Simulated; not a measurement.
# Ti3Ag, HSE06: a self-consistent calculation at fixed positions

Program: an electronic-structure code (development build), plane waves with its own PAW datasets. The cell matches entry 1509562 of the Crystallography Open Database, at 1.014 times its volume per atom.

## Input

Lengths are in Å, energies in eV and positions fractional. Keys for the starting density, mixing and convergence are left out.

```yaml
crystal:
  lattice:
    - [4.206955, 0.0, 0.0]
    - [0.0, 4.206955, 0.0]
    - [0.0, 0.0, 3.968825]
  atoms:
    - { symbol: Ti, position: [0.0, 0.5, 0.5] }
    - { symbol: Ti, position: [0.5, 0.0, 0.5] }
    - { symbol: Ag, position: [0.0, 0.0, 0.0] }
    - { symbol: Ti, position: [0.5, 0.5, 0.0] }
kpoints:
  mp_grid: { grid: [3, 3, 3], shift: [0, 0, 0] }
magnetization:
  spin_polarized: false
scf:
  occupations: { method: fermi_dirac, width: 0.0209 }
hamiltonian:
  pseudopotentials: { kind: paw }
  xc: hse06
basis:
  ecutwfc: 420
```

## Result

The hybrid ran on the mesh above. Its free energy and density were then corrected to a 4×4×5 mesh, by adding the change that a PBE run showed between the two meshes.

- Free energy: -15089.9374 eV per cell, -3772.4843 eV per atom (its zero depends on the PAW datasets)
- Valence electrons: 55
- k-points at the start of the run: 6
- Spin: not polarised

Electrons near each atom are the smooth valence density's integral over a sphere (radii in Å: Ti 1.40, Ag 1.40). The spheres may overlap, only waves up to 11 Å⁻¹ are summed, and the values aren't ionic charges.

| Atom | Electrons |
|---|---|
| Ti 1 | 10.76 |
| Ti 2 | 10.76 |
| Ag 3 | 18.34 |
| Ti 4 | 10.79 |

Long-wave Fourier components of the smooth valence density, as its integral over the cell times exp(-iG·r), in electrons:

| h k l | d, Å | Re | Im |
|---|---|---|---|
| 0 1 0 | 4.207 | 6.23 | 0.00 |
| 1 0 0 | 4.207 | 6.23 | 0.00 |
| 0 0 1 | 3.969 | 6.07 | 0.00 |
| 1 1 0 | 2.975 | 5.52 | 0.00 |
| 1 -1 0 | 2.975 | 5.52 | 0.00 |
| 0 1 1 | 2.887 | 5.35 | 0.00 |
| 0 1 -1 | 2.887 | 5.35 | 0.00 |
| 1 0 1 | 2.887 | 5.35 | 0.00 |
| 1 0 -1 | 2.887 | 5.35 | 0.00 |
| 1 1 1 | 2.380 | 27.6 | 0.00 |
| 1 1 -1 | 2.380 | 27.6 | 0.00 |
| 1 -1 1 | 2.380 | 27.6 | 0.00 |
| 1 -1 -1 | 2.380 | 27.6 | 0.00 |
| 0 2 0 | 2.103 | 24.0 | 0.00 |

This state isn't known to be the ground state.
